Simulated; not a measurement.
# Tm2CsSe6Zn2, a composed functional: a self-consistent calculation at fixed positions

Program: an electronic-structure code (development build), plane waves with its own PAW datasets. The cell is a crystal's, with a point defect. It was generated, and needn't be a real material.

## Input

Lengths are in Å, energies in eV and positions fractional. Keys for the starting density, mixing and convergence are left out.

```yaml
crystal:
  lattice:
    - [4.137693, -0.015216, -0.048399]
    - [2.097904, -7.892033, 0.109471]
    - [0.127909, 0.184987, -10.791003]
  atoms:
    - { symbol: Tm, position: [0.026356, 0.979413, 0.001477] }
    - { symbol: Tm, position: [0.980477, 0.00731, 0.50403] }
    - { symbol: Cs, position: [0.271676, 0.460121, 0.238124] }
    - { symbol: Se, position: [0.371974, 0.236635, 0.946394] }
    - { symbol: Se, position: [0.621824, 0.7702, 0.429537] }
    - { symbol: Se, position: [0.599577, 0.746065, 0.068879] }
    - { symbol: Se, position: [0.374037, 0.223384, 0.563502] }
    - { symbol: Se, position: [0.073197, 0.891383, 0.749128] }
    - { symbol: Se, position: [0.951882, 0.112125, 0.254225] }
    - { symbol: Zn, position: [0.503401, 0.065231, 0.749768] }
    - { symbol: Zn, position: [0.553798, 0.929196, 0.237185] }
kpoints:
  mp_grid: { grid: [5, 3, 2], shift: [0.0, 0.0, 0.0] }
magnetization:
  spin_polarized: false
scf:
  occupations: { method: fermi_dirac }
  lower_state_search: "off"
hamiltonian:
  pseudopotentials: { kind: paw }
  xc:
    exchange: { pbe: { weight: 1.0, kappa: 1.25, mu: 0.1453 } }
    correlation: pbesol
basis:
  ecutwfc: 420
```

## Result

- Free energy: -70497.7815 eV per cell, -6408.8892 eV per atom (its zero depends on the PAW datasets)
- Energy extrapolated to zero smearing: -70497.3546 eV per cell
- Valence electrons: 175
- k-points at the start of the run: 16
- Spin: not polarised

Electrons near each atom are the smooth valence density's integral over a sphere (radii in Å: Tm 1.40, Cs 1.40, Se 1.40, Zn 1.40). The spheres may overlap, only waves up to 11 Å⁻¹ are summed, and the values aren't ionic charges.

| Atom | Electrons |
|---|---|
| Tm 1 | 20.80 |
| Tm 2 | 20.87 |
| Cs 3 | 6.70 |
| Se 4 | 14.93 |
| Se 5 | 14.97 |
| Se 6 | 15.09 |
| Se 7 | 15.03 |
| Se 8 | 15.07 |
| Se 9 | 15.10 |
| Zn 10 | 11.39 |
| Zn 11 | 11.46 |

Long-wave Fourier components of the smooth valence density, as its integral over the cell times exp(-iG·r), in electrons:

| h k l | d, Å | Re | Im |
|---|---|---|---|
| 0 0 1 | 10.784 | 1.44 | -9.61 |
| 0 1 0 | 7.881 | 84.1 | 0.18 |
| 0 1 -1 | 6.469 | -14.8 | -4.18 |
| 0 1 1 | 6.262 | 8.15 | 11.5 |
| 0 0 2 | 5.392 | 23.5 | -4.54 |
| 0 1 -2 | 4.523 | 7.57 | 1.17 |
| 0 1 2 | 4.381 | 7.07 | -0.69 |
| 1 1 0 | 4.009 | 3.96 | 3.00 |
| 1 0 0 | 3.993 | 2.70 | -5.77 |
| 0 2 0 | 3.940 | 7.08 | 1.66 |
| 1 0 1 | 3.784 | 18.4 | -5.24 |
| 1 1 1 | 3.776 | -19.7 | -0.91 |
| 0 2 -1 | 3.743 | 3.70 | 6.10 |
| 1 1 -1 | 3.740 | 22.6 | -5.29 |

This state isn't known to be the ground state.
